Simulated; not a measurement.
# Se2NdRb, r2SCAN: a self-consistent calculation at fixed positions

Program: an electronic-structure code (development build), plane waves with its own PAW datasets. The cell is a known structure type with other elements put in, then strained and with its atoms displaced. It was generated, and needn't be a real material.

## Input

Lengths are in Å, energies in eV and positions fractional. Keys for the starting density, mixing and convergence are left out.

```yaml
crystal:
  lattice:
    - [2.12459, 3.706804, -0.012533]
    - [-2.153982, 3.723773, -0.001235]
    - [-0.011294, -2.491697, 7.998693]
  atoms:
    - { symbol: Se, position: [0.154493, 0.374745, 0.704421] }
    - { symbol: Se, position: [0.758928, 0.780798, 0.308042] }
    - { symbol: Nd, position: [0.503869, 0.479473, 0.496268] }
    - { symbol: Rb, position: [0.96758, 0.944067, 0.967649] }
kpoints:
  mp_grid: { grid: [5, 5, 3], shift: [0.0, 0.5, 0.0] }
magnetization:
  spin_polarized: false
scf:
  occupations: { method: methfessel_paxton, width: 0.0763 }
hamiltonian:
  pseudopotentials: { kind: paw }
  xc: r2scan
basis:
  ecutwfc: 500
```

## Result

- Free energy: -21583.5198 eV per cell, -5395.8800 eV per atom (its zero depends on the PAW datasets)
- Energy extrapolated to zero smearing: -21583.5203 eV per cell
- Valence electrons: 55
- k-points at the start of the run: 38
- Spin: not polarised

Electrons near each atom are the smooth valence density's integral over a sphere (radii in Å: Se 1.40, Nd 1.40, Rb 1.40). The spheres may overlap, only waves up to 11 Å⁻¹ are summed, and the values aren't ionic charges.

| Atom | Electrons |
|---|---|
| Se 1 | 15.22 |
| Se 2 | 15.14 |
| Nd 3 | 11.49 |
| Rb 4 | 7.52 |

Long-wave Fourier components of the smooth valence density, as its integral over the cell times exp(-iG·r), in electrons:

| h k l | d, Å | Re | Im |
|---|---|---|---|
| 0 0 1 | 7.994 | -14.3 | 1.66 |
| 0 0 2 | 3.997 | -6.59 | 4.19 |
| 0 1 0 | 3.678 | -9.48 | 4.07 |
| 1 1 -1 | 3.674 | 3.88 | -0.11 |
| 1 0 0 | 3.648 | 4.72 | 3.38 |
| 0 1 -1 | 3.551 | -4.96 | 10.2 |
| 1 1 0 | 3.545 | -11.6 | 8.70 |
| 1 0 -1 | 3.538 | -10.2 | -7.79 |
| 0 1 1 | 3.165 | 30.3 | -8.10 |
| 1 1 -2 | 3.163 | 29.7 | -1.48 |
| 1 0 1 | 3.137 | 28.4 | 5.87 |
| 1 0 -2 | 2.936 | 4.05 | 2.06 |
| 0 1 -2 | 2.936 | 13.7 | -7.76 |
| 1 1 1 | 2.932 | 3.98 | 0.00 |

This state isn't known to be the ground state.
